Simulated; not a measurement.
# Na4HgSP, PBE: a self-consistent calculation at fixed positions

Program: an electronic-structure code (development build), plane waves with its own PAW datasets. The cell is a crystal's, with a point defect. It was generated, and needn't be a real material.

## Input

Lengths are in Å, energies in eV and positions fractional. Keys for the starting density, mixing and convergence are left out.

```yaml
crystal:
  lattice:
    - [5.05194, 0.011897, 0.023188]
    - [-2.515667, 4.414163, -0.027623]
    - [0.032406, -2.978087, 8.493653]
  atoms:
    - { symbol: Na, position: [0.206593, 0.39772, 0.596072] }
    - { symbol: Na, position: [0.787517, 0.619907, 0.391068] }
    - { symbol: Hg, position: [0.987008, 0.900797, 0.986918] }
    - { symbol: S, position: [0.101091, 0.162003, 0.293198] }
    - { symbol: P, position: [0.913244, 0.828782, 0.698082] }
    - { symbol: Na, position: [0.435496, 0.776938, 0.169567] }
    - { symbol: Na, position: [0.633836, 0.207059, 0.803729] }
kpoints:
  mp_grid: { grid: [4, 4, 2], shift: [0.5, 0.0, 0.5] }
magnetization:
  spin_polarized: false
scf:
  occupations: { method: fermi_dirac }
  lower_state_search: "off"
hamiltonian:
  pseudopotentials: { kind: paw }
  xc: pbe
basis:
  ecutwfc: 420
```

## Result

- Free energy: -21419.7472 eV per cell, -3059.9639 eV per atom (its zero depends on the PAW datasets)
- Energy extrapolated to zero smearing: -21419.6928 eV per cell
- Valence electrons: 67
- k-points at the start of the run: 16
- Spin: not polarised

Electrons near each atom are the smooth valence density's integral over a sphere (radii in Å: Na 1.40, Hg 1.40, S 1.32, P 1.39). The spheres may overlap, only waves up to 11 Å⁻¹ are summed, and the values aren't ionic charges.

| Atom | Electrons |
|---|---|
| Na 1 | 8.32 |
| Na 2 | 8.29 |
| Hg 3 | 18.59 |
| S 4 | 5.25 |
| P 5 | 4.35 |
| Na 6 | 8.20 |
| Na 7 | 8.27 |

Long-wave Fourier components of the smooth valence density, as its integral over the cell times exp(-iG·r), in electrons:

| h k l | d, Å | Re | Im |
|---|---|---|---|
| 0 0 1 | 8.482 | 9.04 | 0.66 |
| 0 1 -1 | 4.360 | 9.91 | 8.98 |
| 1 0 0 | 4.334 | 13.7 | 3.16 |
| 1 -1 0 | 4.305 | 15.7 | -4.72 |
| 0 0 2 | 4.241 | 3.62 | 1.41 |
| 0 1 0 | 4.166 | 7.94 | 9.03 |
| 1 -1 1 | 4.154 | 6.17 | -10.2 |
| 1 0 -1 | 4.149 | 8.75 | 0.22 |
| 0 1 -2 | 3.643 | 0.54 | 7.62 |
| 1 0 1 | 3.623 | 2.55 | 3.76 |
| 1 -1 -1 | 3.587 | -1.83 | -2.64 |
| 1 -1 2 | 3.338 | 34.4 | -4.07 |
| 0 1 1 | 3.325 | 32.3 | 9.88 |
| 1 0 -2 | 3.319 | 34.4 | -6.50 |

This state isn't known to be the ground state.
